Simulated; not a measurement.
# NaYbSe2, PBE: a self-consistent calculation at fixed positions

Program: an electronic-structure code (development build), plane waves with its own PAW datasets. The cell is a slab in vacuum. It was generated, and needn't be a real material.

## Input

Lengths are in Å, energies in eV and positions fractional. Keys for the starting density, mixing and convergence are left out.

```yaml
crystal:
  lattice:
    - [11.072619, 0.0, 0.0]
    - [-0.917943, -4.165389, 0.0]
    - [0.0, 0.0, 18.29716014]
  atoms:
    - { symbol: Na, position: [0.785469, 0.312032, 0.53544704] }
    - { symbol: Yb, position: [0.41269, 0.142352, 0.48346471] }
    - { symbol: Se, position: [0.604795, 0.691699, 0.50475505] }
    - { symbol: Se, position: [0.214772, 0.491544, 0.46455297] }
kpoints:
  mp_grid: { grid: [2, 4, 1], shift: [0.0, 0.0, 0.0] }
magnetization:
  spin_polarized: false
scf:
  occupations: { method: fermi_dirac }
  lower_state_search: "off"
hamiltonian:
  pseudopotentials: { kind: paw }
  xc: pbe
efield:
  axis: 3
  dipole_correction: true
basis:
  ecutwfc: 420
```

## Result

- Free energy: -26222.3845 eV per cell, -6555.5961 eV per atom (its zero depends on the PAW datasets)
- Energy extrapolated to zero smearing: -26222.2789 eV per cell
- Valence electrons: 65
- k-points at the start of the run: 6
- Spin: not polarised

Electrons near each atom are the smooth valence density's integral over a sphere (radii in Å: Na 1.40, Yb 1.40, Se 1.40). The spheres may overlap, only waves up to 11 Å⁻¹ are summed, and the values aren't ionic charges.

| Atom | Electrons |
|---|---|
| Na 1 | 8.14 |
| Yb 2 | 21.85 |
| Se 3 | 14.97 |
| Se 4 | 14.81 |

Long-wave Fourier components of the smooth valence density, as its integral over the cell times exp(-iG·r), in electrons:

| h k l | d, Å | Re | Im |
|---|---|---|---|
| 0 0 1 | 18.297 | -63.5 | -3.61 |
| 1 0 0 | 10.813 | -26.6 | -9.36 |
| 1 0 1 | 9.309 | 19.7 | 10.2 |
| 1 0 -1 | 9.309 | 33.0 | 7.80 |
| 0 0 2 | 9.149 | 59.1 | 6.79 |
| 1 0 2 | 6.984 | -12.9 | -10.3 |
| 1 0 -2 | 6.984 | -38.0 | -5.58 |
| 0 0 3 | 6.099 | -52.5 | -9.26 |
| 2 0 0 | 5.407 | -7.01 | 1.47 |
| 1 0 3 | 5.312 | 6.90 | 9.86 |
| 1 0 -3 | 5.312 | 41.4 | 2.97 |
| 2 0 1 | 5.185 | 6.79 | -1.07 |
| 2 0 -1 | 5.185 | 6.19 | -1.98 |
| 2 0 2 | 4.654 | -5.68 | 0.92 |

This state isn't known to be the ground state.
